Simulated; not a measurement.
# As4Nd2Ta4, PBEsol: a self-consistent calculation at fixed positions

Program: an electronic-structure code (development build), plane waves with its own PAW datasets. The cell is a known structure type with other elements put in, then strained and with its atoms displaced. It was generated, and needn't be a real material.

## Input

Lengths are in Å, energies in eV and positions fractional. Keys for the starting density, mixing and convergence are left out.

```yaml
crystal:
  lattice:
    - [4.340697, 0.020439, -0.003884]
    - [0.020439, 4.277032, -0.002786]
    - [-0.009462, -0.006789, 10.461159]
  atoms:
    - { symbol: As, position: [0.739972, 0.239789, 0.503072] }
    - { symbol: As, position: [0.229768, 0.769076, 0.488493] }
    - { symbol: As, position: [0.274043, 0.257566, 0.884217] }
    - { symbol: As, position: [0.705361, 0.783737, 0.116098] }
    - { symbol: Nd, position: [0.232159, 0.244495, 0.225171] }
    - { symbol: Nd, position: [0.749269, 0.753275, 0.76034] }
    - { symbol: Ta, position: [0.818945, 0.300143, 0.012497] }
    - { symbol: Ta, position: [0.294231, 0.729069, 0.987295] }
    - { symbol: Ta, position: [0.228271, 0.243128, 0.628766] }
    - { symbol: Ta, position: [0.750867, 0.744698, 0.371168] }
kpoints:
  mp_grid: { grid: [4, 4, 2], shift: [0.5, 0.5, 0.5] }
magnetization:
  spin_polarized: false
scf:
  occupations: { method: fermi_dirac, width: 0.027 }
  lower_state_search: "off"
hamiltonian:
  pseudopotentials: { kind: paw }
  xc: pbesol
basis:
  ecutwfc: 420
```

## Result

- Free energy: -72945.3504 eV per cell, -7294.5350 eV per atom (its zero depends on the PAW datasets)
- Energy extrapolated to zero smearing: -72945.2938 eV per cell
- Valence electrons: 140
- k-points at the start of the run: 16
- Spin: not polarised

Electrons near each atom are the smooth valence density's integral over a sphere (radii in Å: As 1.40, Nd 1.40, Ta 1.40). The spheres may overlap, only waves up to 11 Å⁻¹ are summed, and the values aren't ionic charges.

| Atom | Electrons |
|---|---|
| As 1 | 14.53 |
| As 2 | 14.55 |
| As 3 | 14.84 |
| As 4 | 14.87 |
| Nd 5 | 11.65 |
| Nd 6 | 11.60 |
| Ta 7 | 11.70 |
| Ta 8 | 11.84 |
| Ta 9 | 11.41 |
| Ta 10 | 11.46 |

Long-wave Fourier components of the smooth valence density, as its integral over the cell times exp(-iG·r), in electrons:

| h k l | d, Å | Re | Im |
|---|---|---|---|
| 0 0 1 | 10.461 | 3.11 | -0.65 |
| 0 0 2 | 5.231 | 27.4 | -0.52 |
| 1 0 0 | 4.340 | -0.75 | -0.64 |
| 0 1 0 | 4.277 | 0.76 | 0.07 |
| 1 0 -1 | 4.012 | -14.5 | -1.89 |
| 1 0 1 | 4.007 | 6.58 | -1.53 |
| 0 1 -1 | 3.961 | -14.9 | 1.08 |
| 0 1 1 | 3.957 | 5.65 | -2.19 |
| 0 0 3 | 3.487 | -12.8 | -2.39 |
| 1 0 -2 | 3.343 | -6.56 | -0.18 |
| 1 0 2 | 3.337 | 7.38 | -1.18 |
| 0 1 -2 | 3.313 | -0.37 | 2.82 |
| 0 1 2 | 3.309 | -2.73 | -3.24 |
| 1 1 0 | 3.061 | -14.9 | -5.28 |

This state isn't known to be the ground state.
